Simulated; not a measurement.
# CH4, a composed functional: a self-consistent calculation at fixed positions

Program: an electronic-structure code (development build), plane waves with its own PAW datasets. The system is an isolated atom, molecule or cluster in a periodic box.

## Input

Lengths are in Å, energies in eV and positions fractional. Keys for the starting density, mixing and convergence are left out.

```yaml
crystal:
  lattice:
    - [12.33167, 0.0, 0.0]
    - [0.0, 12.454739, 0.0]
    - [0.0, 0.0, 12.287249]
  atoms:
    - { symbol: C, position: [0.503571794, 0.516809553, 0.512655021] }
    - { symbol: H, position: [0.453188627, 0.515042362, 0.438868508] }
    - { symbol: H, position: [0.502315585, 0.432966664, 0.541354854] }
    - { symbol: H, position: [0.437287618, 0.567033336, 0.561131492] }
    - { symbol: H, position: [0.562712382, 0.541073448, 0.507373211] }
kpoints:
  mp_grid: { grid: [1, 1, 1], shift: [0.0, 0.0, 0.0] }
magnetization:
  spin_polarized: false
scf:
  occupations: { method: fermi_dirac, width: 0.0117 }
  lower_state_search: "off"
hamiltonian:
  pseudopotentials: { kind: paw }
  xc: { exchange: pbe, correlation: pbe }
basis:
  ecutwfc: 420
```

## Result

- Free energy: -312.5988 eV per cell, -62.5198 eV per atom (its zero depends on the PAW datasets)
- Energy extrapolated to zero smearing: -312.5988 eV per cell
- Valence electrons: 8
- k-points at the start of the run: 1
- Spin: not polarised

Electrons near each atom are the smooth valence density's integral over a sphere (radii in Å: C 1.06, H 0.66). The spheres may overlap, only waves up to 11 Å⁻¹ are summed, and the values aren't ionic charges.

| Atom | Electrons |
|---|---|
| C 1 | 4.82 |
| H 2 | 0.86 |
| H 3 | 0.85 |
| H 4 | 0.76 |
| H 5 | 1.36 |

Long-wave Fourier components of the smooth valence density, as its integral over the cell times exp(-iG·r), in electrons:

| h k l | d, Å | Re | Im |
|---|---|---|---|
| 0 1 0 | 12.455 | -7.56 | 0.75 |
| 1 0 0 | 12.332 | -7.60 | -0.17 |
| 0 0 1 | 12.287 | -7.58 | 0.61 |
| 1 1 0 | 8.763 | 7.26 | -0.54 |
| 1 -1 0 | 8.763 | 7.11 | 0.83 |
| 0 1 1 | 8.747 | 7.10 | -1.25 |
| 0 1 -1 | 8.747 | 7.22 | -0.16 |
| 1 0 1 | 8.704 | 7.21 | -0.45 |
| 1 0 -1 | 8.704 | 7.19 | 0.70 |
| 1 1 1 | 7.135 | -6.82 | 1.09 |
| 1 1 -1 | 7.135 | -6.92 | -0.01 |
| 1 -1 1 | 7.135 | -6.81 | -0.27 |
| 1 -1 -1 | 7.135 | -6.70 | -1.23 |
| 0 2 0 | 6.227 | 6.37 | -1.35 |

This state isn't known to be the ground state.
